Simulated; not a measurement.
# Ru2Si2Ho, PBE: a self-consistent calculation at fixed positions

Program: an electronic-structure code (development build), plane waves with its own PAW datasets. The cell matches entry 1538184 of the Crystallography Open Database, at 0.973 times its volume per atom.

## Input

Lengths are in Å, energies in eV and positions fractional. Keys for the starting density, mixing and convergence are left out.

```yaml
crystal:
  lattice:
    - [-2.0553574, 2.0553574, 4.71490526]
    - [2.0553574, -2.0553574, 4.71490526]
    - [2.0553574, 2.0553574, -4.71490526]
  atoms:
    - { symbol: Ru, position: [0.75, 0.25, 0.5] }
    - { symbol: Ru, position: [0.25, 0.75, 0.5] }
    - { symbol: Si, position: [0.369, 0.369, 0.0] }
    - { symbol: Si, position: [0.631, 0.631, 0.0] }
    - { symbol: Ho, position: [0.0, 0.0, 0.0] }
kpoints:
  mp_grid: { grid: [5, 5, 6], shift: [0.0, 0.0, 0.5] }
magnetization:
  spin_polarized: true
scf:
  occupations: { method: fermi_dirac, width: 0.1318 }
hamiltonian:
  pseudopotentials: { kind: paw }
  xc: pbe
basis:
  ecutwfc: 420
```

## Result

- Free energy: -24352.5097 eV per cell, -4870.5019 eV per atom (its zero depends on the PAW datasets)
- Energy extrapolated to zero smearing: -24352.3734 eV per cell
- Valence electrons: 61
- k-points at the start of the run: 75 (the crystal's symmetry wasn't imposed)
- Spin: collinear
- Total spin moment of the cell: about 3.7 μB

Electrons near each atom are the smooth valence density's integral over a sphere (radii in Å: Ru 1.40, Si 1.40, Ho 1.40). The spheres may overlap, only waves up to 11 Å⁻¹ are summed, and the values aren't ionic charges. The spin moments are the program's own, from other spheres that don't overlap.

| Atom | Electrons | Spin moment, μB |
|---|---|---|
| Ru 1 | 15.60 | 0.02 |
| Ru 2 | 15.60 | 0.02 |
| Si 3 | 4.14 | 0.00 |
| Si 4 | 4.14 | 0.00 |
| Ho 5 | 18.88 | 3.67 |

Long-wave Fourier components of the smooth valence density, as its integral over the cell times exp(-iG·r), in electrons:

| h k l | d, Å | Re | Im |
|---|---|---|---|
| 1 1 -1 | 4.715 | -9.24 | 0.00 |
| 0 1 0 | 3.768 | 13.0 | 0.00 |
| 0 1 -1 | 3.768 | 13.0 | 0.00 |
| 1 0 0 | 3.768 | 13.0 | 0.00 |
| 1 0 -1 | 3.768 | 13.0 | 0.00 |
| 0 0 1 | 2.907 | -3.63 | 0.00 |
| 1 -1 0 | 2.907 | -3.62 | 0.00 |
| 1 2 -2 | 2.497 | 12.6 | 0.00 |
| 1 2 -1 | 2.497 | 12.6 | 0.00 |
| 2 1 -2 | 2.497 | 12.6 | 0.00 |
| 2 1 -1 | 2.497 | 12.6 | 0.00 |
| 0 2 -1 | 2.474 | 27.2 | 0.00 |
| 1 1 0 | 2.474 | 27.2 | 0.00 |
| 1 1 -2 | 2.474 | 27.2 | 0.00 |

This state isn't known to be the ground state. An open f shell has many self-consistent states, and a run often ends in a higher one.
